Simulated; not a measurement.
# LuS2Rb, PBE: a self-consistent calculation at fixed positions

Program: an electronic-structure code (development build), plane waves with its own PAW datasets. The cell is disordered. It was generated, and needn't be a real material.

## Input

Lengths are in Å, energies in eV and positions fractional. Keys for the starting density, mixing and convergence are left out.

```yaml
crystal:
  lattice:
    - [5.131609, -0.583316, -0.221309]
    - [-0.955968, 5.33452, 0.979756]
    - [-0.993496, -0.116413, 4.437584]
  atoms:
    - { symbol: Lu, position: [0.002622, 0.289241, 0.62846] }
    - { symbol: S, position: [0.461688, 0.207345, 0.099789] }
    - { symbol: S, position: [0.388274, 0.016211, 0.592089] }
    - { symbol: Rb, position: [0.736316, 0.774681, 0.158619] }
kpoints:
  mp_grid: { grid: [4, 4, 4], shift: [0.0, 0.0, 0.0] }
magnetization:
  spin_polarized: false
scf:
  occupations: { method: fermi_dirac }
  lower_state_search: "off"
hamiltonian:
  pseudopotentials: { kind: paw }
  xc: pbe
basis:
  ecutwfc: 420
```

## Result

- Free energy: -19804.5679 eV per cell, -4951.1420 eV per atom (its zero depends on the PAW datasets)
- Energy extrapolated to zero smearing: -19804.5290 eV per cell
- Valence electrons: 46
- k-points at the start of the run: 36
- Spin: not polarised

Electrons near each atom are the smooth valence density's integral over a sphere (radii in Å: Lu 1.40, S 1.32, Rb 1.40). The spheres may overlap, only waves up to 11 Å⁻¹ are summed, and the values aren't ionic charges.

| Atom | Electrons |
|---|---|
| Lu 1 | 22.65 |
| S 2 | 5.27 |
| S 3 | 5.24 |
| Rb 4 | 7.52 |

Long-wave Fourier components of the smooth valence density, as its integral over the cell times exp(-iG·r), in electrons:

| h k l | d, Å | Re | Im |
|---|---|---|---|
| 0 1 0 | 5.233 | 1.62 | -19.1 |
| 1 0 0 | 4.833 | 12.7 | 2.04 |
| 0 0 1 | 4.365 | -10.8 | 9.44 |
| 1 -1 0 | 4.109 | -1.84 | 13.9 |
| 1 0 -1 | 3.652 | -19.1 | -10.3 |
| 0 1 1 | 3.573 | 17.0 | 10.3 |
| 1 -1 -1 | 3.520 | 20.1 | -4.20 |
| 1 1 0 | 3.171 | -12.7 | -15.8 |
| 0 1 -1 | 3.167 | -13.1 | 14.7 |
| 1 0 1 | 2.941 | -8.12 | 16.2 |
| 1 1 -1 | 2.651 | -11.4 | 13.6 |
| 1 -1 1 | 2.647 | -5.40 | -16.8 |
| 0 2 0 | 2.616 | -16.9 | 7.08 |
| 1 -2 0 | 2.594 | -12.0 | -12.2 |

This state isn't known to be the ground state.
